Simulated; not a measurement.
# Cs3SiF6, r2SCAN0: a self-consistent calculation at fixed positions

Program: an electronic-structure code (development build), plane waves with its own PAW datasets. The cell is a known structure type with other elements put in, at an estimated volume. It was generated, and needn't be a real material.

## Input

Lengths are in Å, energies in eV and positions fractional. Keys for the starting density, mixing and convergence are left out.

```yaml
crystal:
  lattice:
    - [0.0, 4.736431, 4.736431]
    - [4.736431, 0.0, 4.736431]
    - [4.736431, 4.736431, 0.0]
  atoms:
    - { symbol: Cs, position: [0.75, 0.75, 0.75] }
    - { symbol: Cs, position: [0.25, 0.25, 0.25] }
    - { symbol: Cs, position: [0.0, 0.0, 0.0] }
    - { symbol: Si, position: [0.5, 0.5, 0.5] }
    - { symbol: F, position: [0.2965, 0.7035, 0.7035] }
    - { symbol: F, position: [0.7035, 0.2965, 0.7035] }
    - { symbol: F, position: [0.7035, 0.2965, 0.2965] }
    - { symbol: F, position: [0.2965, 0.7035, 0.2965] }
    - { symbol: F, position: [0.7035, 0.7035, 0.2965] }
    - { symbol: F, position: [0.2965, 0.2965, 0.7035] }
kpoints:
  mp_grid: { grid: [2, 2, 2], shift: [0, 0, 0] }
magnetization:
  spin_polarized: false
scf:
  occupations: { method: cold, width: 0.1197 }
hamiltonian:
  pseudopotentials: { kind: paw }
  xc: r2scan0
basis:
  ecutwfc: 500
```

## Result

The hybrid ran on the mesh above. Its free energy and density were then corrected to a 4×4×4 mesh, by adding the change that an r2SCAN run showed between the two meshes.

- Free energy: -22563.2273 eV per cell, -2256.3227 eV per atom (its zero depends on the PAW datasets)
- Valence electrons: 73
- k-points at the start of the run: 3
- Spin: not polarised

Electrons near each atom are the smooth valence density's integral over a sphere (radii in Å: Cs 1.40, Si 1.40, F 0.96). The spheres may overlap, only waves up to 11 Å⁻¹ are summed, and the values aren't ionic charges.

| Atom | Electrons |
|---|---|
| Cs 1 | 6.67 |
| Cs 2 | 6.67 |
| Cs 3 | 6.73 |
| Si 4 | 4.07 |
| F 5 | 6.75 |
| F 6 | 6.75 |
| F 7 | 6.75 |
| F 8 | 6.75 |
| F 9 | 6.75 |
| F 10 | 6.75 |

Long-wave Fourier components of the smooth valence density, as its integral over the cell times exp(-iG·r), in electrons:

| h k l | d, Å | Re | Im |
|---|---|---|---|
| 0 0 1 | 5.469 | -7.66 | 0.00 |
| 0 1 0 | 5.469 | -7.66 | 0.00 |
| 1 0 0 | 5.469 | -7.66 | 0.00 |
| 1 1 1 | 5.469 | -7.66 | 0.00 |
| 0 1 1 | 4.736 | 11.7 | 0.00 |
| 1 0 1 | 4.736 | 11.7 | 0.00 |
| 1 1 0 | 4.736 | 11.7 | 0.00 |
| 0 1 -1 | 3.349 | 4.23 | 0.00 |
| 1 0 -1 | 3.349 | 4.23 | 0.00 |
| 1 1 2 | 3.349 | 4.23 | 0.00 |
| 1 2 1 | 3.349 | 4.23 | 0.00 |
| 1 -1 0 | 3.349 | 4.23 | 0.00 |
| 2 1 1 | 3.349 | 4.23 | 0.00 |
| 0 1 2 | 2.856 | 4.11 | 0.00 |

This state isn't known to be the ground state.
